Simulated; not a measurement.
# PbGeS4Li2, PBE: a self-consistent calculation at fixed positions

Program: an electronic-structure code (development build), plane waves with its own PAW datasets. The cell is a slab in vacuum. It was generated, and needn't be a real material.

## Input

Lengths are in Å, energies in eV and positions fractional. Keys for the starting density, mixing and convergence are left out.

```yaml
crystal:
  lattice:
    - [5.983988, 0.0, 0.0]
    - [-1.135709, 5.868294, 0.0]
    - [0.0, 0.0, 14.389614]
  atoms:
    - { symbol: Pb, position: [0.588133, 0.58631, 0.235717] }
    - { symbol: Ge, position: [0.104555, 0.082027, 0.264351] }
    - { symbol: S, position: [0.247604, 0.288559, 0.096514] }
    - { symbol: S, position: [0.123643, 0.754335, 0.260535] }
    - { symbol: S, position: [0.747857, 0.748192, 0.065204] }
    - { symbol: S, position: [0.748405, 0.181779, 0.244837] }
    - { symbol: Li, position: [0.568662, 0.079939, 0.086123] }
    - { symbol: Li, position: [0.138359, 0.574426, 0.103245] }
kpoints:
  mp_grid: { grid: [3, 3, 1], shift: [0.0, 0.0, 0.0] }
magnetization:
  spin_polarized: false
scf:
  occupations: { method: fermi_dirac }
  lower_state_search: "off"
hamiltonian:
  pseudopotentials: { kind: paw }
  xc: pbe
basis:
  ecutwfc: 420
```

## Result

- Free energy: -20220.7799 eV per cell, -2527.5975 eV per atom (its zero depends on the PAW datasets)
- Energy extrapolated to zero smearing: -20220.6805 eV per cell
- Valence electrons: 58
- k-points at the start of the run: 5
- Spin: not polarised

Electrons near each atom are the smooth valence density's integral over a sphere (radii in Å: Pb 1.40, Ge 1.40, S 1.32, Li 1.40). The spheres may overlap, only waves up to 11 Å⁻¹ are summed, and the values aren't ionic charges.

| Atom | Electrons |
|---|---|
| Pb 1 | 11.85 |
| Ge 2 | 13.08 |
| S 3 | 5.21 |
| S 4 | 5.50 |
| S 5 | 5.10 |
| S 6 | 5.23 |
| Li 7 | 2.61 |
| Li 8 | 3.14 |

Long-wave Fourier components of the smooth valence density, as its integral over the cell times exp(-iG·r), in electrons:

| h k l | d, Å | Re | Im |
|---|---|---|---|
| 0 0 1 | 14.390 | 14.7 | -47.5 |
| 0 0 2 | 7.195 | -27.7 | -13.1 |
| 1 0 0 | 5.875 | 2.84 | -0.80 |
| 0 1 0 | 5.868 | 1.78 | 0.33 |
| 1 0 1 | 5.439 | -4.00 | -1.79 |
| 1 0 -1 | 5.439 | -1.03 | 4.71 |
| 0 1 1 | 5.434 | -3.20 | -1.16 |
| 0 1 -1 | 5.434 | -2.14 | 3.28 |
| 0 0 3 | 4.796 | 0.12 | 17.2 |
| 1 -1 0 | 4.613 | 19.1 | -1.25 |
| 1 0 2 | 4.551 | -2.71 | 5.66 |
| 1 0 -2 | 4.551 | -5.08 | -2.18 |
| 0 1 2 | 4.548 | -2.79 | 5.74 |
| 0 1 -2 | 4.548 | -3.53 | -3.16 |

This state isn't known to be the ground state.
